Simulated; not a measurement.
# Gd2Nd2Cs2Se6, a composed functional: a self-consistent calculation at fixed positions

Program: an electronic-structure code (development build), plane waves with its own PAW datasets. The cell is a known structure type with other elements put in, at an estimated volume. It was generated, and needn't be a real material.

## Input

Lengths are in Å, energies in eV and positions fractional. Keys for the starting density, mixing and convergence are left out.

```yaml
crystal:
  lattice:
    - [4.361871, 0.0, 0.0]
    - [2.180936, -7.96464, 0.0]
    - [0.0, 0.0, -11.306113]
  atoms:
    - { symbol: Gd, position: [0.45548, 0.08904, 0.75] }
    - { symbol: Gd, position: [0.54452, 0.91096, 0.25] }
    - { symbol: Nd, position: [0.0, 0.0, 0.0] }
    - { symbol: Nd, position: [0.0, 0.0, 0.5] }
    - { symbol: Cs, position: [0.7432, 0.5136, 0.75] }
    - { symbol: Cs, position: [0.2568, 0.4864, 0.25] }
    - { symbol: Se, position: [0.37569, 0.24862, 0.95219] }
    - { symbol: Se, position: [0.62431, 0.75138, 0.45219] }
    - { symbol: Se, position: [0.62431, 0.75138, 0.04781] }
    - { symbol: Se, position: [0.37569, 0.24862, 0.54781] }
    - { symbol: Se, position: [0.06176, 0.87648, 0.75] }
    - { symbol: Se, position: [0.93824, 0.12352, 0.25] }
kpoints:
  mp_grid: { grid: [4, 3, 2], shift: [0.5, 0.5, 0.5] }
magnetization:
  spin_polarized: false
scf:
  occupations: { method: fermi_dirac, width: 0.0111 }
  lower_state_search: "off"
hamiltonian:
  pseudopotentials: { kind: paw }
  xc: { exchange: rpw86, correlation: pbe }
basis:
  ecutwfc: 420
```

## Result

- Free energy: -78040.3032 eV per cell, -6503.3586 eV per atom (its zero depends on the PAW datasets)
- Energy extrapolated to zero smearing: -78040.2873 eV per cell
- Valence electrons: 178
- k-points at the start of the run: 6
- Spin: not polarised

Electrons near each atom are the smooth valence density's integral over a sphere (radii in Å: Gd 1.40, Nd 1.40, Cs 1.40, Se 1.40). The spheres may overlap, only waves up to 11 Å⁻¹ are summed, and the values aren't ionic charges.

| Atom | Electrons |
|---|---|
| Gd 1 | 16.06 |
| Gd 2 | 16.06 |
| Nd 3 | 11.51 |
| Nd 4 | 11.51 |
| Cs 5 | 6.68 |
| Cs 6 | 6.68 |
| Se 7 | 15.13 |
| Se 8 | 15.13 |
| Se 9 | 15.13 |
| Se 10 | 15.13 |
| Se 11 | 15.20 |
| Se 12 | 15.20 |

Long-wave Fourier components of the smooth valence density, as its integral over the cell times exp(-iG·r), in electrons:

| h k l | d, Å | Re | Im |
|---|---|---|---|
| 0 1 0 | 7.965 | 59.3 | 0.00 |
| 0 1 1 | 6.511 | 12.2 | 0.00 |
| 0 1 -1 | 6.511 | -12.2 | 0.00 |
| 0 0 2 | 5.653 | -2.13 | 0.00 |
| 0 1 2 | 4.610 | -12.3 | 0.00 |
| 0 1 -2 | 4.610 | -12.3 | 0.00 |
| 1 0 0 | 4.207 | -20.8 | 0.00 |
| 1 1 0 | 4.207 | -20.8 | 0.00 |
| 0 2 0 | 3.982 | -12.7 | 0.00 |
| 1 0 1 | 3.943 | 18.1 | 0.00 |
| 1 0 -1 | 3.943 | -18.1 | 0.00 |
| 1 1 1 | 3.943 | -18.1 | 0.00 |
| 1 1 -1 | 3.943 | 18.1 | 0.00 |
| 0 2 1 | 3.756 | -0.68 | 0.00 |

A later search on this cell and these settings reached a state 24 meV per atom lower, so the state above isn't the ground state.
